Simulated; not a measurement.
# Bi2O9SrTa2, r2SCAN: a self-consistent calculation at fixed positions

Program: an electronic-structure code (development build), plane waves with its own PAW datasets. The cell is strained, with displaced atoms. It was generated, and needn't be a real material.

## Input

Lengths are in Å, energies in eV and positions fractional. Keys for the starting density, mixing and convergence are left out.

```yaml
crystal:
  lattice:
    - [-1.95340395, 1.99397719, 12.62068521]
    - [1.95980927, -1.93402155, 12.61232104]
    - [1.95242253, 1.93304014, -12.61132057]
  atoms:
    - { symbol: Bi, position: [0.20796197, 0.20296658, 0.0120097] }
    - { symbol: Bi, position: [0.80382742, 0.798202, 0.00356157] }
    - { symbol: O, position: [0.50155631, 0.50180396, 0.00255283] }
    - { symbol: O, position: [0.34804371, 0.33647383, 0.99123391] }
    - { symbol: O, position: [0.65341717, 0.6564292, 0.00408654] }
    - { symbol: Sr, position: [0.00850921, 0.00316482, 0.01178697] }
    - { symbol: O, position: [0.7553025, 0.24734085, 0.50260196] }
    - { symbol: O, position: [0.24974074, 0.74049697, 0.49281888] }
    - { symbol: O, position: [0.57243655, 0.07493749, 0.4978939] }
    - { symbol: O, position: [0.0693492, 0.57493547, 0.4952872] }
    - { symbol: O, position: [0.4303456, 0.93216848, 0.51200943] }
    - { symbol: O, position: [0.92014213, 0.42453097, 0.49818582] }
    - { symbol: Ta, position: [0.4106596, 0.41739317, 0.00061711] }
    - { symbol: Ta, position: [0.58631399, 0.59109977, 0.00410721] }
kpoints:
  mp_grid: { grid: [5, 5, 6], shift: [0.0, 0.5, 0.0] }
magnetization:
  spin_polarized: false
scf:
  occupations: { method: methfessel_paxton, width: 0.2707 }
  lower_state_search: "off"
hamiltonian:
  pseudopotentials: { kind: paw }
  xc: r2scan
basis:
  ecutwfc: 500
```

## Result

- Free energy: -53393.8596 eV per cell, -3813.8471 eV per atom (its zero depends on the PAW datasets)
- Energy extrapolated to zero smearing: -53393.8646 eV per cell
- Valence electrons: 120
- k-points at the start of the run: 76
- Spin: not polarised

Electrons near each atom are the smooth valence density's integral over a sphere (radii in Å: Bi 1.40, O 0.95, Sr 1.40, Ta 1.40). The spheres may overlap, only waves up to 11 Å⁻¹ are summed, and the values aren't ionic charges.

| Atom | Electrons |
|---|---|
| Bi 1 | 12.49 |
| Bi 2 | 12.49 |
| O 3 | 5.75 |
| O 4 | 5.89 |
| O 5 | 5.93 |
| Sr 6 | 8.04 |
| O 7 | 5.68 |
| O 8 | 5.68 |
| O 9 | 5.84 |
| O 10 | 5.83 |
| O 11 | 5.84 |
| O 12 | 5.84 |
| Ta 13 | 12.46 |
| Ta 14 | 12.54 |

Long-wave Fourier components of the smooth valence density, as the integral over the cell of the density times exp(-iG·r), in electrons:

| h k l | d, Å | Re | Im |
|---|---|---|---|
| 1 1 -1 | 12.616 | 1.88 | -0.24 |
| 2 2 -2 | 6.308 | 4.94 | 0.15 |
| 3 3 -3 | 4.205 | -20.6 | -0.40 |
| 1 0 0 | 3.883 | -13.2 | -0.20 |
| 0 1 -1 | 3.877 | -13.0 | 0.45 |
| 0 1 0 | 3.866 | -13.0 | -0.07 |
| 1 0 -1 | 3.866 | -13.1 | 0.02 |
| 2 1 -1 | 3.565 | -3.94 | 0.28 |
| 1 2 -2 | 3.552 | -3.83 | -0.40 |
| 1 2 -1 | 3.548 | -2.65 | 0.08 |
| 2 1 -2 | 3.547 | -3.96 | -0.32 |
| 4 4 -4 | 3.154 | -12.6 | -0.57 |
| 3 2 -2 | 3.106 | 27.6 | -0.90 |
| 2 3 -2 | 3.093 | 26.9 | 0.14 |

This state isn't known to be the ground state.
